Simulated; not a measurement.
# La2Fe2As2O2, PBE +U: a self-consistent calculation at fixed positions

Program: an electronic-structure code (development build), plane waves with its own PAW datasets. The cell is strained, with displaced atoms. It was generated, and needn't be a real material.

## Input

Lengths are in Å, energies in eV and positions fractional. Keys for the starting density, mixing and convergence are left out.

```yaml
crystal:
  lattice:
    - [4.047935, -9.0e-06, 9.0e-06]
    - [-9.0e-06, 4.047899, 1.5e-05]
    - [2.0e-05, 3.3e-05, 8.768091]
  atoms:
    - { symbol: La, position: [0.189911, 0.240684, 0.147719] }
    - { symbol: La, position: [0.775934, 0.731298, 0.848657] }
    - { symbol: Fe, position: [0.753351, 0.257261, 0.521763] }
    - { symbol: Fe, position: [0.219923, 0.760502, 0.507584] }
    - { symbol: As, position: [0.262663, 0.202142, 0.644977] }
    - { symbol: As, position: [0.743181, 0.755643, 0.35726] }
    - { symbol: O, position: [0.725036, 0.271388, 0.000372] }
    - { symbol: O, position: [0.19588, 0.721168, 0.0212] }
kpoints:
  mp_grid: { grid: [5, 5, 2], shift: [0.0, 0.0, 0.0] }
magnetization:
  spin_polarized: false
scf:
  occupations: { method: fermi_dirac, width: 0.0351 }
  lower_state_search: "off"
hamiltonian:
  pseudopotentials: { kind: paw }
  xc: pbe
  hubbard:
    projectors: all-electron-ortho-atomic
    sites: [{ species: Fe, l: d, u_eff: 1.59 }]
basis:
  ecutwfc: 420
```

## Result

- Free energy: -32313.4911 eV per cell, -4039.1864 eV per atom (its zero depends on the PAW datasets)
- Energy extrapolated to zero smearing: -32313.4835 eV per cell
- Valence electrons: 96
- k-points at the start of the run: 26
- Spin: not polarised

Electrons near each atom are the smooth valence density's integral over a sphere (radii in Å: La 1.40, Fe 1.40, As 1.40, O 0.95). The spheres may overlap, only waves up to 11 Å⁻¹ are summed, and the values aren't ionic charges.

| Atom | Electrons |
|---|---|
| La 1 | 8.34 |
| La 2 | 8.27 |
| Fe 3 | 15.89 |
| Fe 4 | 15.97 |
| As 5 | 14.53 |
| As 6 | 14.22 |
| O 7 | 5.69 |
| O 8 | 5.71 |

Eigenvalues of the Hubbard occupation matrices (for one spin):

- Fe 3 3d: 0.60 0.67 0.72 0.76 0.79
- Fe 4 3d: 0.61 0.67 0.72 0.76 0.80

Long-wave Fourier components of the smooth valence density, as its integral over the cell times exp(-iG·r), in electrons:

| h k l | d, Å | Re | Im |
|---|---|---|---|
| 0 0 1 | 8.768 | -25.1 | 2.26 |
| 0 0 2 | 4.384 | 27.4 | -6.45 |
| 1 0 0 | 4.048 | 5.49 | 0.84 |
| 0 1 0 | 4.048 | 2.22 | 0.42 |
| 1 0 1 | 3.675 | 8.37 | -1.19 |
| 1 0 -1 | 3.675 | -6.80 | 1.40 |
| 0 1 1 | 3.675 | 6.13 | 0.92 |
| 0 1 -1 | 3.675 | -14.8 | -2.37 |
| 1 0 2 | 2.974 | -22.9 | -0.91 |
| 0 1 2 | 2.974 | -29.2 | -2.72 |
| 1 0 -2 | 2.974 | 28.5 | 1.35 |
| 0 1 -2 | 2.974 | 25.5 | 3.07 |
| 0 0 3 | 2.923 | -2.16 | 3.70 |
| 1 -1 0 | 2.862 | -4.62 | -7.85 |

This state isn't known to be the ground state.
